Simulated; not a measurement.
# Al4Br4O8, r2SCAN: a self-consistent calculation at fixed positions

Program: an electronic-structure code (development build), plane waves with its own PAW datasets. The cell is a known structure type with other elements put in, at an estimated volume, with no exact symmetry. It was generated, and needn't be a real material.

## Input

Lengths are in Å, energies in eV and positions fractional. Keys for the starting density, mixing and convergence are left out.

```yaml
crystal:
  lattice:
    - [6.10197409, 0.11826342, -0.00177578]
    - [0.11826342, 6.18847181, 0.14005193]
    - [-0.00216234, 0.17052808, 7.3443797]
  atoms:
    - { symbol: Al, position: [0.182902, 0.19645, 0.018951] }
    - { symbol: Al, position: [0.319439, 0.68135, 0.264111] }
    - { symbol: Al, position: [0.843266, 0.833465, 0.504636] }
    - { symbol: Al, position: [0.647872, 0.304502, 0.751163] }
    - { symbol: Br, position: [0.811112, 0.786962, 0.004163] }
    - { symbol: Br, position: [0.675416, 0.338773, 0.248447] }
    - { symbol: Br, position: [0.16755, 0.19327, 0.46693] }
    - { symbol: Br, position: [0.307247, 0.699941, 0.757645] }
    - { symbol: O, position: [0.226701, 0.854821, 0.031585] }
    - { symbol: O, position: [0.654564, 0.715018, 0.286318] }
    - { symbol: O, position: [0.805545, 0.150736, 0.537588] }
    - { symbol: O, position: [0.336669, 0.273545, 0.743547] }
    - { symbol: O, position: [0.727526, 0.627688, 0.739815] }
    - { symbol: O, position: [0.170211, 0.771455, 0.459362] }
    - { symbol: O, position: [0.322597, 0.316472, 0.223817] }
    - { symbol: O, position: [0.848515, 0.229387, 0.979864] }
kpoints:
  mp_grid: { grid: [3, 3, 3], shift: [0.5, 0.0, 0.0] }
magnetization:
  spin_polarized: false
scf:
  occupations: { method: fermi_dirac }
  lower_state_search: "off"
hamiltonian:
  pseudopotentials: { kind: paw }
  xc: r2scan
basis:
  ecutwfc: 500
```

## Result

- Free energy: -17870.8783 eV per cell, -1116.9299 eV per atom (its zero depends on the PAW datasets)
- Energy extrapolated to zero smearing: -17870.6813 eV per cell
- Valence electrons: 88
- k-points at the start of the run: 14
- Spin: not polarised

Electrons near each atom are the smooth valence density's integral over a sphere (radii in Å: Al 1.40, Br 1.40, O 0.95). The spheres may overlap, only waves up to 11 Å⁻¹ are summed, and the values aren't ionic charges.

| Atom | Electrons |
|---|---|
| Al 1 | 2.00 |
| Al 2 | 2.35 |
| Al 3 | 1.90 |
| Al 4 | 2.13 |
| Br 5 | 5.83 |
| Br 6 | 5.95 |
| Br 7 | 5.94 |
| Br 8 | 5.84 |
| O 9 | 5.54 |
| O 10 | 5.53 |
| O 11 | 5.57 |
| O 12 | 5.56 |
| O 13 | 5.51 |
| O 14 | 5.67 |
| O 15 | 5.59 |
| O 16 | 5.54 |

Long-wave Fourier components of the smooth valence density, as its integral over the cell times exp(-iG·r), in electrons:

| h k l | d, Å | Re | Im |
|---|---|---|---|
| 0 0 1 | 7.339 | -0.44 | -1.71 |
| 0 1 0 | 6.180 | -1.31 | -0.67 |
| 1 0 0 | 6.099 | -0.34 | -0.46 |
| 0 1 1 | 4.838 | -2.10 | 2.25 |
| 1 0 -1 | 4.695 | -1.41 | 1.81 |
| 1 0 1 | 4.686 | -0.05 | 4.59 |
| 0 1 -1 | 4.624 | 1.08 | 3.34 |
| 1 1 0 | 4.427 | 8.24 | -3.42 |
| 1 -1 0 | 4.260 | 7.89 | -3.41 |
| 1 1 1 | 3.845 | -1.00 | -2.62 |
| 1 1 -1 | 3.739 | -0.44 | -2.09 |
| 1 -1 -1 | 3.738 | -0.24 | -0.52 |
| 0 0 2 | 3.669 | -1.18 | 0.73 |
| 1 -1 1 | 3.632 | -1.72 | -4.40 |

This state isn't known to be the ground state.
